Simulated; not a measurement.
# Ba2Au4S4, a composed functional: a self-consistent calculation at fixed positions

Program: an electronic-structure code (development build), plane waves with its own PAW datasets. The cell is strained, with displaced atoms. It was generated, and needn't be a real material.

## Input

Lengths are in Å, energies in eV and positions fractional. Keys for the starting density, mixing and convergence are left out.

```yaml
crystal:
  lattice:
    - [0.031759, 6.282832, 0.008146]
    - [6.546899, 0.031759, -0.325876]
    - [3.615402, 3.149145, -6.572956]
  atoms:
    - { symbol: Ba, position: [0.430156, 0.602749, 0.741646] }
    - { symbol: Ba, position: [0.623383, 0.389489, 0.225514] }
    - { symbol: Au, position: [0.978745, 0.504055, 0.513723] }
    - { symbol: Au, position: [0.485342, 0.978638, 0.025572] }
    - { symbol: Au, position: [0.977736, 0.969176, 0.517241] }
    - { symbol: Au, position: [0.008743, 0.953043, 0.041297] }
    - { symbol: S, position: [0.099494, 0.338106, 0.274185] }
    - { symbol: S, position: [0.382934, 0.128563, 0.736225] }
    - { symbol: S, position: [0.922525, 0.620856, 0.732332] }
    - { symbol: S, position: [0.547224, 0.84368, 0.297628] }
kpoints:
  mp_grid: { grid: [3, 3, 3], shift: [0.5, 0.0, 0.0] }
magnetization:
  spin_polarized: false
scf:
  occupations: { method: cold, width: 0.0729 }
  lower_state_search: "off"
hamiltonian:
  pseudopotentials: { kind: paw }
  xc: { exchange: r2scan, correlation: pbe }
basis:
  ecutwfc: 500
```

## Result

- Free energy: -68206.3748 eV per cell, -6820.6375 eV per atom (its zero depends on the PAW datasets)
- Energy extrapolated to zero smearing: -68206.3748 eV per cell
- Valence electrons: 120
- k-points at the start of the run: 14
- Spin: not polarised

Electrons near each atom are the smooth valence density's integral over a sphere (radii in Å: Ba 1.40, Au 1.40, S 1.32). The spheres may overlap, only waves up to 11 Å⁻¹ are summed, and the values aren't ionic charges.

| Atom | Electrons |
|---|---|
| Ba 1 | 7.36 |
| Ba 2 | 7.32 |
| Au 3 | 17.96 |
| Au 4 | 18.05 |
| Au 5 | 18.45 |
| Au 6 | 17.74 |
| S 7 | 5.65 |
| S 8 | 5.41 |
| S 9 | 6.16 |
| S 10 | 5.59 |

Long-wave Fourier components of the smooth valence density, as its integral over the cell times exp(-iG·r), in electrons:

| h k l | d, Å | Re | Im |
|---|---|---|---|
| 0 0 1 | 6.390 | -3.18 | -3.40 |
| 0 1 1 | 6.061 | 23.6 | -5.23 |
| 1 0 0 | 5.646 | 21.3 | 1.58 |
| 1 0 1 | 5.631 | -26.0 | -4.49 |
| 0 1 0 | 5.586 | 20.7 | 9.98 |
| 1 1 1 | 4.548 | -1.46 | -4.73 |
| 1 -1 0 | 4.502 | 0.20 | -8.33 |
| 1 1 2 | 3.829 | 4.48 | 0.26 |
| 1 -1 -1 | 3.811 | -4.96 | -3.43 |
| 0 1 2 | 3.743 | 33.4 | -0.32 |
| 1 1 0 | 3.592 | -4.27 | -0.45 |
| 1 -1 1 | 3.562 | 2.98 | -2.37 |
| 1 0 -1 | 3.531 | -29.9 | -6.14 |
| 1 0 2 | 3.520 | 31.8 | -4.86 |

This state isn't known to be the ground state.
